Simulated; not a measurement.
# Co2Sb2, PBE +U: a self-consistent calculation at fixed positions

Program: an electronic-structure code (development build), plane waves with its own PAW datasets. The cell is a known structure type with other elements put in, at an estimated volume. It was generated, and needn't be a real material.

## Input

Lengths are in Å, energies in eV and positions fractional. Keys for the starting density, mixing and convergence are left out.

```yaml
crystal:
  lattice:
    - [2.71181764, 2.71181764, 0.0]
    - [-2.71181764, 2.71181764, 0.0]
    - [0.0, 0.0, 5.42363529]
  atoms:
    - { symbol: Co, position: [0.0, 0.0, 0.0], spin: 4.0 }
    - { symbol: Co, position: [0.5, 0.5, 0.5], spin: -4.0 }
    - { symbol: Sb, position: [0.0, 0.0, 0.5] }
    - { symbol: Sb, position: [0.5, 0.5, 0.0] }
kpoints:
  mp_grid: { grid: [5, 5, 4], shift: [0.5, 0.5, 0.5] }
magnetization:
  spin_polarized: true
scf:
  occupations: { method: fermi_dirac }
hamiltonian:
  pseudopotentials: { kind: paw }
  xc: pbe
  hubbard:
    projectors: all-electron-ortho-atomic
    sites: [{ species: Co, l: d, u_eff: 2.03 }]
basis:
  ecutwfc: 420
```

## Result

- Free energy: -23217.5772 eV per cell, -5804.3943 eV per atom (its zero depends on the PAW datasets)
- Energy extrapolated to zero smearing: -23217.5367 eV per cell
- Valence electrons: 64
- k-points at the start of the run: 12
- Spin: collinear
- Total spin moment of the cell: about 0.0 μB

Electrons near each atom are the smooth valence density's integral over a sphere (radii in Å: Co 1.39, Sb 1.40). The spheres may overlap, only waves up to 11 Å⁻¹ are summed, and the values aren't ionic charges. The spin moments are the program's own, from other spheres that don't overlap.

| Atom | Electrons | Spin moment, μB |
|---|---|---|
| Co 1 | 16.48 | 1.43 |
| Co 2 | 16.48 | -1.43 |
| Sb 3 | 13.17 | 0.03 |
| Sb 4 | 13.17 | -0.03 |

Long-wave Fourier components of the smooth valence density, as the integral over the cell of the density times exp(-iG·r), in electrons:

| h k l | d, Å | Re | Im |
|---|---|---|---|
| 0 1 1 | 3.131 | 7.43 | 0.00 |
| 0 1 -1 | 3.131 | 7.43 | 0.00 |
| 1 0 1 | 3.131 | 7.43 | 0.00 |
| 1 0 -1 | 3.131 | 7.43 | 0.00 |
| 0 0 2 | 2.712 | 39.9 | 0.00 |
| 1 1 0 | 2.712 | 39.9 | 0.00 |
| 1 -1 0 | 2.712 | 39.9 | 0.00 |
| 1 1 2 | 1.917 | 29.7 | 0.00 |
| 1 1 -2 | 1.917 | 29.7 | 0.00 |
| 1 -1 2 | 1.917 | 29.7 | 0.00 |
| 1 -1 -2 | 1.917 | 29.7 | 0.00 |
| 0 2 0 | 1.917 | 29.6 | 0.00 |
| 2 0 0 | 1.917 | 29.6 | 0.00 |
| 0 1 3 | 1.635 | 6.82 | 0.00 |

This state isn't known to be the ground state.
